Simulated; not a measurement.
# O7SrNb2Li2, PBE: a self-consistent calculation at fixed positions

Program: an electronic-structure code (development build), plane waves with its own PAW datasets. The cell is strained, with displaced atoms. It was generated, and needn't be a real material.

## Input

Lengths are in Å, energies in eV and positions fractional. Keys for the starting density, mixing and convergence are left out.

```yaml
crystal:
  lattice:
    - [-2.799325, 2.856505, -0.027986]
    - [2.994286, 0.104714, 9.316985]
    - [2.750572, 2.807816, 0.108259]
  atoms:
    - { symbol: O, position: [0.291934, 0.576755, 0.703984] }
    - { symbol: O, position: [0.712563, 0.424557, 0.277888] }
    - { symbol: Sr, position: [0.988508, 0.003427, 0.002988] }
    - { symbol: O, position: [0.484829, 0.993738, 0.494389] }
    - { symbol: Nb, position: [0.380843, 0.768662, 0.608149] }
    - { symbol: Nb, position: [0.611475, 0.229298, 0.376968] }
    - { symbol: Li, position: [0.250884, 0.503031, 0.255325] }
    - { symbol: Li, position: [0.741566, 0.499276, 0.747474] }
    - { symbol: O, position: [0.113088, 0.218344, 0.390474] }
    - { symbol: O, position: [0.399675, 0.783722, 0.116647] }
    - { symbol: O, position: [0.882473, 0.781273, 0.611316] }
    - { symbol: O, position: [0.604872, 0.21492, 0.885083] }
kpoints:
  mp_grid: { grid: [5, 2, 5], shift: [0.5, 0.5, 0.5] }
magnetization:
  spin_polarized: false
scf:
  occupations: { method: fermi_dirac }
  lower_state_search: "off"
hamiltonian:
  pseudopotentials: { kind: paw }
  xc: pbe
basis:
  ecutwfc: 420
```

## Result

- Free energy: -17044.5118 eV per cell, -1420.3760 eV per atom (its zero depends on the PAW datasets)
- Energy extrapolated to zero smearing: -17044.5118 eV per cell
- Valence electrons: 84
- k-points at the start of the run: 25
- Spin: not polarised

Electrons near each atom are the smooth valence density's integral over a sphere (radii in Å: O 0.95, Sr 1.40, Nb 1.40, Li 1.40). The spheres may overlap, only waves up to 11 Å⁻¹ are summed, and the values aren't ionic charges.

| Atom | Electrons |
|---|---|
| O 1 | 5.83 |
| O 2 | 5.80 |
| Sr 3 | 8.03 |
| O 4 | 5.72 |
| Nb 5 | 12.43 |
| Nb 6 | 12.25 |
| Li 7 | 3.03 |
| Li 8 | 3.04 |
| O 9 | 5.76 |
| O 10 | 5.80 |
| O 11 | 5.76 |
| O 12 | 5.79 |

Long-wave Fourier components of the smooth valence density, as its integral over the cell times exp(-iG·r), in electrons:

| h k l | d, Å | Re | Im |
|---|---|---|---|
| 0 1 0 | 9.238 | 6.65 | 0.19 |
| 0 2 0 | 4.619 | -14.9 | -0.31 |
| 1 -1 0 | 3.920 | -13.6 | 0.34 |
| 1 0 0 | 3.896 | -14.8 | -0.11 |
| 0 1 1 | 3.883 | -13.7 | -1.43 |
| 0 0 1 | 3.798 | -14.2 | -1.00 |
| 0 2 1 | 3.395 | 15.7 | -0.08 |
| 1 -2 0 | 3.376 | 15.4 | 0.42 |
| 1 1 0 | 3.331 | 14.4 | -0.36 |
| 0 1 -1 | 3.232 | 14.4 | -0.76 |
| 0 3 0 | 3.079 | -11.2 | 0.13 |
| 1 0 1 | 2.831 | 8.83 | 2.13 |
| 1 -1 -1 | 2.772 | 8.54 | -0.57 |
| 0 3 1 | 2.767 | 2.61 | -0.74 |

This state isn't known to be the ground state.
